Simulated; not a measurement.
# I2ZnAu, PBE0: a self-consistent calculation at fixed positions

Program: an electronic-structure code (development build), plane waves with its own PAW datasets. The cell is a known structure type with other elements put in, at an estimated volume. It was generated, and needn't be a real material.

## Input

Lengths are in Å, energies in eV and positions fractional. Keys for the starting density, mixing and convergence are left out.

```yaml
crystal:
  lattice:
    - [3.500637, 0.0, 0.0]
    - [0.0, 3.500637, 0.0]
    - [0.0, 0.0, 8.739522]
  atoms:
    - { symbol: I, position: [0.5, 0.5, 0.23] }
    - { symbol: I, position: [0.5, 0.5, 0.77] }
    - { symbol: Zn, position: [0.0, 0.0, 0.0] }
    - { symbol: Au, position: [0.0, 0.0, 0.5] }
kpoints:
  mp_grid: { grid: [4, 4, 1], shift: [0, 0, 0] }
magnetization:
  spin_polarized: false
scf:
  occupations: { method: fermi_dirac }
hamiltonian:
  pseudopotentials: { kind: paw }
  xc: pbe0
basis:
  ecutwfc: 420
```

## Result

The hybrid ran on the mesh above. Its free energy and density were then corrected to a 5×5×2 mesh, by adding the change that a PBE run showed between the two meshes.

- Free energy: -31499.5828 eV per cell, -7874.8957 eV per atom (its zero depends on the PAW datasets)
- Valence electrons: 65
- k-points at the start of the run: 6
- Spin: not polarised

Electrons near each atom are the smooth valence density's integral over a sphere (radii in Å: I 1.40, Zn 1.40, Au 1.40). The spheres may overlap, only waves up to 11 Å⁻¹ are summed, and the values aren't ionic charges.

| Atom | Electrons |
|---|---|
| I 1 | 15.06 |
| I 2 | 15.06 |
| Zn 3 | 10.77 |
| Au 4 | 17.55 |

Long-wave Fourier components of the smooth valence density, as its integral over the cell times exp(-iG·r), in electrons:

| h k l | d, Å | Re | Im |
|---|---|---|---|
| 0 0 1 | 8.739 | -2.55 | 0.00 |
| 0 0 2 | 4.370 | -0.40 | 0.00 |
| 0 1 0 | 3.501 | -0.49 | 0.00 |
| 1 0 0 | 3.501 | -0.49 | 0.00 |
| 0 1 1 | 3.250 | -6.52 | 0.00 |
| 0 1 -1 | 3.250 | -6.52 | 0.00 |
| 1 0 1 | 3.250 | -6.52 | 0.00 |
| 1 0 -1 | 3.250 | -6.52 | 0.00 |
| 0 0 3 | 2.913 | -10.5 | 0.00 |
| 0 1 2 | 2.732 | 36.6 | 0.00 |
| 0 1 -2 | 2.732 | 36.6 | 0.00 |
| 1 0 2 | 2.732 | 36.6 | 0.00 |
| 1 0 -2 | 2.732 | 36.6 | 0.00 |
| 1 1 0 | 2.475 | 33.9 | 0.00 |

This state isn't known to be the ground state.
